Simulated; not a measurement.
# S2Au4, PBE: a self-consistent calculation at fixed positions

Program: an electronic-structure code (development build), plane waves with its own PAW datasets. The cell is strained, with displaced atoms. It was generated, and needn't be a real material.

## Input

Lengths are in Å, energies in eV and positions fractional. Keys for the starting density, mixing and convergence are left out.

```yaml
crystal:
  lattice:
    - [4.896699, 0.126342, -0.077068]
    - [0.126342, 4.707481, -0.099381]
    - [-0.077068, -0.099381, 4.965469]
  atoms:
    - { symbol: S, position: [0.997459, 0.008094, 0.997654] }
    - { symbol: S, position: [0.494994, 0.498045, 0.501986] }
    - { symbol: Au, position: [0.2425, 0.253665, 0.253629] }
    - { symbol: Au, position: [0.248924, 0.748571, 0.751972] }
    - { symbol: Au, position: [0.746709, 0.750205, 0.246759] }
    - { symbol: Au, position: [0.755043, 0.244683, 0.744713] }
kpoints:
  mp_grid: { grid: [4, 4, 4], shift: [0.5, 0.5, 0.0] }
magnetization:
  spin_polarized: false
scf:
  occupations: { method: fermi_dirac }
  lower_state_search: "off"
hamiltonian:
  pseudopotentials: { kind: paw }
  xc: pbe
basis:
  ecutwfc: 420
```

## Result

- Free energy: -54398.1623 eV per cell, -9066.3604 eV per atom (its zero depends on the PAW datasets)
- Energy extrapolated to zero smearing: -54398.1622 eV per cell
- Valence electrons: 88
- k-points at the start of the run: 32
- Spin: not polarised

Electrons near each atom are the smooth valence density's integral over a sphere (radii in Å: S 1.32, Au 1.40). The spheres may overlap, only waves up to 11 Å⁻¹ are summed, and the values aren't ionic charges.

| Atom | Electrons |
|---|---|
| S 1 | 6.87 |
| S 2 | 6.79 |
| Au 3 | 18.41 |
| Au 4 | 18.45 |
| Au 5 | 18.11 |
| Au 6 | 18.47 |

Long-wave Fourier components of the smooth valence density, as the integral over the cell of the density times exp(-iG·r), in electrons:

| h k l | d, Å | Re | Im |
|---|---|---|---|
| 0 0 1 | 4.961 | -0.36 | 0.09 |
| 1 0 0 | 4.890 | 1.01 | -0.04 |
| 0 1 0 | 4.700 | 0.04 | -0.23 |
| 1 0 -1 | 3.535 | 6.39 | -0.04 |
| 0 1 -1 | 3.482 | 6.32 | 0.42 |
| 1 1 0 | 3.479 | 6.32 | -0.31 |
| 1 0 1 | 3.432 | 6.22 | 0.29 |
| 0 1 1 | 3.346 | 6.00 | 1.61 |
| 1 -1 0 | 3.304 | 5.90 | 2.28 |
| 1 1 -1 | 2.919 | 0.49 | -46.0 |
| 1 1 1 | 2.783 | -0.85 | 43.5 |
| 1 -1 1 | 2.760 | 0.45 | -43.1 |
| 1 -1 -1 | 2.740 | -0.07 | 42.9 |
| 0 0 2 | 2.480 | -34.9 | -0.34 |

This state isn't known to be the ground state.
